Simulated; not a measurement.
# Ce2Ga2Au2Ba2H2Cl2, PBE: a self-consistent calculation at fixed positions

Program: an electronic-structure code (development build), plane waves with its own PAW datasets. The cell is a stack of two films. It was generated, and needn't be a real material.

## Input

Lengths are in Å, energies in eV and positions fractional. Keys for the starting density, mixing and convergence are left out.

```yaml
crystal:
  lattice:
    - [4.467733, 0.033792, 0.05766]
    - [0.059868, 8.011821, -0.039558]
    - [0.110826, -0.042917, 8.714106]
  atoms:
    - { symbol: Ce, position: [0.784491, 0.768704, 0.072399] }
    - { symbol: Ce, position: [0.775736, 0.275634, 0.067783] }
    - { symbol: Ga, position: [0.769221, 0.560934, 0.369887] }
    - { symbol: Ga, position: [0.25908, 0.053837, 0.232725] }
    - { symbol: Au, position: [0.791088, 0.970309, 0.364633] }
    - { symbol: Au, position: [0.270206, 0.470273, 0.211523] }
    - { symbol: Ba, position: [0.2152, 0.188923, 0.692738] }
    - { symbol: Ba, position: [0.723156, 0.719229, 0.731152] }
    - { symbol: H, position: [0.725931, 0.019835, 0.604785] }
    - { symbol: H, position: [0.224991, 0.887717, 0.828072] }
    - { symbol: Cl, position: [0.225964, 0.499746, 0.891727] }
    - { symbol: Cl, position: [0.731841, 0.403296, 0.532812] }
kpoints:
  mp_grid: { grid: [4, 3, 2], shift: [0.5, 0.5, 0.5] }
magnetization:
  spin_polarized: false
scf:
  occupations: { method: fermi_dirac }
  lower_state_search: "off"
hamiltonian:
  pseudopotentials: { kind: paw }
  xc: pbe
basis:
  ecutwfc: 420
```

## Result

- Free energy: -61110.1731 eV per cell, -5092.5144 eV per atom (its zero depends on the PAW datasets)
- Energy extrapolated to zero smearing: -61109.8026 eV per cell
- Valence electrons: 124
- k-points at the start of the run: 12
- Spin: not polarised

Electrons near each atom are the smooth valence density's integral over a sphere (radii in Å: Ce 1.40, Ga 1.40, Au 1.40, Ba 1.40, H 0.66, Cl 1.28). The spheres may overlap, only waves up to 11 Å⁻¹ are summed, and the values aren't ionic charges.

| Atom | Electrons |
|---|---|
| Ce 1 | 9.36 |
| Ce 2 | 9.33 |
| Ga 3 | 12.55 |
| Ga 4 | 11.95 |
| Au 5 | 17.81 |
| Au 6 | 17.88 |
| Ba 7 | 7.37 |
| Ba 8 | 7.44 |
| H 9 | 0.61 |
| H 10 | 0.59 |
| Cl 11 | 6.25 |
| Cl 12 | 6.53 |

Long-wave Fourier components of the smooth valence density, as its integral over the cell times exp(-iG·r), in electrons:

| h k l | d, Å | Re | Im |
|---|---|---|---|
| 0 0 1 | 8.712 | -1.22 | -37.8 |
| 0 1 0 | 8.011 | -8.38 | -2.04 |
| 0 1 -1 | 5.927 | -5.92 | 0.40 |
| 0 1 1 | 5.867 | -9.25 | -2.64 |
| 1 0 0 | 4.466 | 5.93 | 14.2 |
| 0 0 2 | 4.356 | -21.7 | 2.77 |
| 1 0 1 | 4.017 | 0.73 | -18.8 |
| 0 2 0 | 4.005 | 28.2 | -0.01 |
| 1 0 -1 | 3.933 | -1.71 | -15.1 |
| 1 1 0 | 3.926 | -14.8 | 6.59 |
| 1 -1 0 | 3.876 | 22.3 | 5.32 |
| 0 1 -2 | 3.843 | 8.32 | -3.74 |
| 0 1 2 | 3.811 | -15.3 | 5.26 |
| 0 2 -1 | 3.653 | -18.6 | 36.3 |

This state isn't known to be the ground state.
